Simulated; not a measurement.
# LaRh3, PBE with spin-orbit coupling: a self-consistent calculation at fixed positions

Program: an electronic-structure code (development build), plane waves with its own PAW datasets. The cell is a known structure type with other elements put in, at an estimated volume. It was generated, and needn't be a real material.

## Input

Lengths are in Å, energies in eV and positions fractional. Keys for the starting density, mixing and convergence are left out.

```yaml
crystal:
  lattice:
    - [4.040296, 0.0, 0.0]
    - [0.0, 4.040296, 0.0]
    - [0.0, 0.0, 4.040296]
  atoms:
    - { symbol: La, position: [0.0, 0.0, 0.0] }
    - { symbol: Rh, position: [0.0, 0.5, 0.5], spin: 1, spin_axis: [0.0, 0.0, 1.0] }
    - { symbol: Rh, position: [0.5, 0.0, 0.5], spin: 1, spin_axis: [0.0, 0.0, 1.0] }
    - { symbol: Rh, position: [0.5, 0.5, 0.0], spin: 1, spin_axis: [0.0, 0.0, 1.0] }
kpoints:
  mp_grid: { grid: [5, 5, 5], shift: [0.5, 0.5, 0.5] }
magnetization:
  noncollinear: true
  spin_orbit: true
scf:
  occupations: { method: fermi_dirac }
hamiltonian:
  pseudopotentials: { kind: paw_fr }
  xc: pbe
basis:
  ecutwfc: 420
```

## Result

- Free energy: -25470.6945 eV per cell, -6367.6736 eV per atom (its zero depends on the PAW datasets)
- Energy extrapolated to zero smearing: -25470.6373 eV per cell
- Valence electrons: 62
- k-points at the start of the run: 18
- Spin: spinor wavefunctions, with every site's spin moment under 0.01 μB

Electrons near each atom are the smooth valence density's integral over a sphere (radii in Å: La 1.40, Rh 1.40). The spheres may overlap, only waves up to 11 Å⁻¹ are summed, and the values aren't ionic charges.

| Atom | Electrons |
|---|---|
| La 1 | 8.67 |
| Rh 2 | 16.34 |
| Rh 3 | 16.34 |
| Rh 4 | 16.34 |

Long-wave Fourier components of the smooth valence density, as the integral over the cell of the density times exp(-iG·r), in electrons:

| h k l | d, Å | Re | Im |
|---|---|---|---|
| 0 0 1 | 4.040 | -6.88 | 0.00 |
| 0 1 0 | 4.040 | -6.88 | 0.00 |
| 1 0 0 | 4.040 | -6.88 | 0.00 |
| 0 1 1 | 2.857 | -6.55 | 0.00 |
| 0 1 -1 | 2.857 | -6.55 | 0.00 |
| 1 0 1 | 2.857 | -6.55 | 0.00 |
| 1 0 -1 | 2.857 | -6.55 | 0.00 |
| 1 1 0 | 2.857 | -6.55 | 0.00 |
| 1 -1 0 | 2.857 | -6.55 | 0.00 |
| 1 1 1 | 2.333 | 27.1 | 0.00 |
| 1 1 -1 | 2.333 | 27.1 | 0.00 |
| 1 -1 1 | 2.333 | 27.1 | 0.00 |
| 1 -1 -1 | 2.333 | 27.1 | 0.00 |
| 0 0 2 | 2.020 | 21.7 | 0.00 |

This state isn't known to be the ground state.
